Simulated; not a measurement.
# Nb8P8S8, PBEsol: a self-consistent calculation at fixed positions

Program: an electronic-structure code (development build), plane waves with its own PAW datasets. The cell is disordered. It was generated, and needn't be a real material.

## Input

Lengths are in Å, energies in eV and positions fractional. Keys for the starting density, mixing and convergence are left out.

```yaml
crystal:
  lattice:
    - [7.112816, 0.477386, -0.243808]
    - [-0.097512, 7.561546, -0.203675]
    - [1.585425, -0.794533, 7.8]
  atoms:
    - { symbol: Nb, position: [0.11714, 0.442099, 0.140924] }
    - { symbol: Nb, position: [0.479185, 0.146333, 0.797875] }
    - { symbol: Nb, position: [0.695875, 0.624483, 0.26257] }
    - { symbol: Nb, position: [0.146203, 0.150074, 0.604878] }
    - { symbol: Nb, position: [0.351581, 0.448169, 0.438929] }
    - { symbol: Nb, position: [0.980075, 0.683424, 0.509894] }
    - { symbol: Nb, position: [0.723881, 0.001637, 0.452867] }
    - { symbol: Nb, position: [0.297012, 0.794105, 0.707666] }
    - { symbol: P, position: [0.84397, 0.014191, 0.777248] }
    - { symbol: P, position: [0.762373, 0.20002, 0.191464] }
    - { symbol: P, position: [0.821707, 0.513844, 0.927323] }
    - { symbol: P, position: [0.489317, 0.323292, 0.108906] }
    - { symbol: P, position: [0.039905, 0.726594, 0.980768] }
    - { symbol: P, position: [0.389726, 0.683162, 0.112195] }
    - { symbol: P, position: [0.923703, 0.310142, 0.412063] }
    - { symbol: P, position: [0.469185, 0.508721, 0.8434] }
    - { symbol: S, position: [0.008099, 0.980557, 0.185181] }
    - { symbol: S, position: [0.309713, 0.952497, 0.024684] }
    - { symbol: S, position: [0.75607, 0.914602, 0.042114] }
    - { symbol: S, position: [0.244978, 0.152759, 0.268942] }
    - { symbol: S, position: [0.653532, 0.529231, 0.579349] }
    - { symbol: S, position: [0.053455, 0.135702, 0.950025] }
    - { symbol: S, position: [0.706061, 0.744409, 0.793669] }
    - { symbol: S, position: [0.793408, 0.304747, 0.696934] }
kpoints:
  mp_grid: { grid: [3, 3, 3], shift: [0.0, 0.5, 0.5] }
magnetization:
  spin_polarized: false
scf:
  occupations: { method: fermi_dirac }
  lower_state_search: "off"
hamiltonian:
  pseudopotentials: { kind: paw }
  xc: pbesol
basis:
  ecutwfc: 420
```

## Result

- Free energy: -48951.6016 eV per cell, -2039.6501 eV per atom (its zero depends on the PAW datasets)
- Energy extrapolated to zero smearing: -48951.3048 eV per cell
- Valence electrons: 192
- k-points at the start of the run: 14
- Spin: not polarised

Electrons near each atom are the smooth valence density's integral over a sphere (radii in Å: Nb 1.40, P 1.39, S 1.32). The spheres may overlap, only waves up to 11 Å⁻¹ are summed, and the values aren't ionic charges.

| Atom | Electrons |
|---|---|
| Nb 1 | 11.22 |
| Nb 2 | 11.22 |
| Nb 3 | 11.15 |
| Nb 4 | 11.17 |
| Nb 5 | 11.16 |
| Nb 6 | 11.10 |
| Nb 7 | 11.12 |
| Nb 8 | 11.09 |
| P 9 | 4.85 |
| P 10 | 4.81 |
| P 11 | 4.67 |
| P 12 | 4.63 |
| P 13 | 4.70 |
| P 14 | 4.54 |
| P 15 | 4.77 |
| P 16 | 4.65 |
| S 17 | 5.76 |
| S 18 | 5.64 |
| S 19 | 5.60 |
| S 20 | 5.55 |
| S 21 | 5.63 |
| S 22 | 5.51 |
| S 23 | 5.60 |
| S 24 | 5.65 |

Long-wave Fourier components of the smooth valence density, as its integral over the cell times exp(-iG·r), in electrons:

| h k l | d, Å | Re | Im |
|---|---|---|---|
| 0 0 1 | 7.823 | -8.42 | 2.18 |
| 0 1 0 | 7.481 | -0.80 | -2.19 |
| 1 0 0 | 7.023 | 5.79 | 0.89 |
| 0 1 -1 | 5.825 | 6.69 | -16.5 |
| 1 0 1 | 5.720 | 1.61 | -14.1 |
| 1 1 0 | 5.328 | -5.26 | 2.62 |
| 0 1 1 | 5.067 | 3.68 | 17.2 |
| 1 -1 0 | 4.935 | 14.8 | 0.62 |
| 1 0 -1 | 4.841 | -8.09 | 5.54 |
| 1 -1 1 | 4.632 | 6.39 | -16.5 |
| 1 1 1 | 4.461 | 5.14 | 1.85 |
| 1 1 -1 | 4.349 | -7.35 | -15.0 |
| 0 0 2 | 3.911 | -0.32 | -9.61 |
| 1 -1 -1 | 3.829 | -19.0 | 10.3 |

This state isn't known to be the ground state.
